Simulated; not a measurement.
# Co3TiSc18, a composed functional: a self-consistent calculation at fixed positions

Program: an electronic-structure code (development build), plane waves with its own PAW datasets. The cell is a stack of two films. It was generated, and needn't be a real material.

## Input

Lengths are in Å, energies in eV and positions fractional. Keys for the starting density, mixing and convergence are left out.

```yaml
crystal:
  lattice:
    - [3.461045, -0.089668, 0.017715]
    - [-0.134435, 5.343845, -0.015]
    - [0.144512, -0.081617, 28.738569]
  atoms:
    - { symbol: Co, position: [0.948297, 0.797265, 0.024433] }
    - { symbol: Co, position: [0.944998, 0.300749, 0.02512] }
    - { symbol: Co, position: [0.433289, 0.035127, 0.06587] }
    - { symbol: Ti, position: [0.440113, 0.541179, 0.070794] }
    - { symbol: Sc, position: [0.17263, 0.205013, 0.133225] }
    - { symbol: Sc, position: [0.666095, 0.185763, 0.23299] }
    - { symbol: Sc, position: [0.174127, 0.20394, 0.328109] }
    - { symbol: Sc, position: [0.669853, 0.202572, 0.427054] }
    - { symbol: Sc, position: [0.180325, 0.196645, 0.52839] }
    - { symbol: Sc, position: [0.68558, 0.199989, 0.628628] }
    - { symbol: Sc, position: [0.174398, 0.211486, 0.727406] }
    - { symbol: Sc, position: [0.65859, 0.199445, 0.825399] }
    - { symbol: Sc, position: [0.21394, 0.194744, 0.924122] }
    - { symbol: Sc, position: [0.712986, 0.712382, 0.165595] }
    - { symbol: Sc, position: [0.152347, 0.708205, 0.264213] }
    - { symbol: Sc, position: [0.644425, 0.71348, 0.363284] }
    - { symbol: Sc, position: [0.190846, 0.70217, 0.466698] }
    - { symbol: Sc, position: [0.673543, 0.692221, 0.563387] }
    - { symbol: Sc, position: [0.167853, 0.707034, 0.661815] }
    - { symbol: Sc, position: [0.679466, 0.715682, 0.757299] }
    - { symbol: Sc, position: [0.173765, 0.704683, 0.853283] }
    - { symbol: Sc, position: [0.665937, 0.698751, 0.955435] }
kpoints:
  mp_grid: { grid: [5, 4, 1], shift: [0.0, 0.5, 0.0] }
magnetization:
  spin_polarized: false
scf:
  occupations: { method: fermi_dirac }
  lower_state_search: "off"
hamiltonian:
  pseudopotentials: { kind: paw }
  xc: { exchange: r2scan, correlation: pbesol }
basis:
  ecutwfc: 500
```

## Result

- Free energy: -56503.0809 eV per cell, -2568.3219 eV per atom (its zero depends on the PAW datasets)
- Energy extrapolated to zero smearing: -56502.4768 eV per cell
- Valence electrons: 261
- k-points at the start of the run: 10
- Spin: not polarised

Electrons near each atom are the smooth valence density's integral over a sphere (radii in Å: Co 1.39, Ti 1.40, Sc 1.40). The spheres may overlap, only waves up to 11 Å⁻¹ are summed, and the values aren't ionic charges.

| Atom | Electrons |
|---|---|
| Co 1 | 16.78 |
| Co 2 | 16.54 |
| Co 3 | 16.73 |
| Ti 4 | 10.94 |
| Sc 5 | 9.59 |
| Sc 6 | 9.38 |
| Sc 7 | 9.37 |
| Sc 8 | 9.34 |
| Sc 9 | 9.35 |
| Sc 10 | 9.36 |
| Sc 11 | 9.37 |
| Sc 12 | 9.37 |
| Sc 13 | 9.33 |
| Sc 14 | 9.35 |
| Sc 15 | 9.37 |
| Sc 16 | 9.34 |
| Sc 17 | 9.35 |
| Sc 18 | 9.37 |
| Sc 19 | 9.38 |
| Sc 20 | 9.38 |
| Sc 21 | 9.35 |
| Sc 22 | 9.53 |

Long-wave Fourier components of the smooth valence density, as its integral over the cell times exp(-iG·r), in electrons:

| h k l | d, Å | Re | Im |
|---|---|---|---|
| 0 0 1 | 28.737 | 36.6 | -9.94 |
| 0 0 2 | 14.369 | 29.5 | -20.0 |
| 0 0 3 | 9.579 | 23.7 | -25.6 |
| 0 0 4 | 7.184 | 15.8 | -29.9 |
| 0 0 5 | 5.747 | 5.08 | -27.9 |
| 0 1 0 | 5.338 | 7.93 | 0.21 |
| 0 1 -1 | 5.254 | 7.50 | 3.35 |
| 0 1 1 | 5.244 | 2.33 | -4.19 |
| 0 1 -2 | 5.013 | 4.18 | 4.21 |
| 0 1 2 | 4.996 | -1.82 | -2.61 |
| 0 0 6 | 4.790 | 0.01 | -24.6 |
| 0 1 -3 | 4.674 | 5.11 | 7.71 |
| 0 1 3 | 4.653 | -3.54 | -2.21 |
| 0 1 -4 | 4.296 | 2.49 | 12.0 |

This state isn't known to be the ground state.
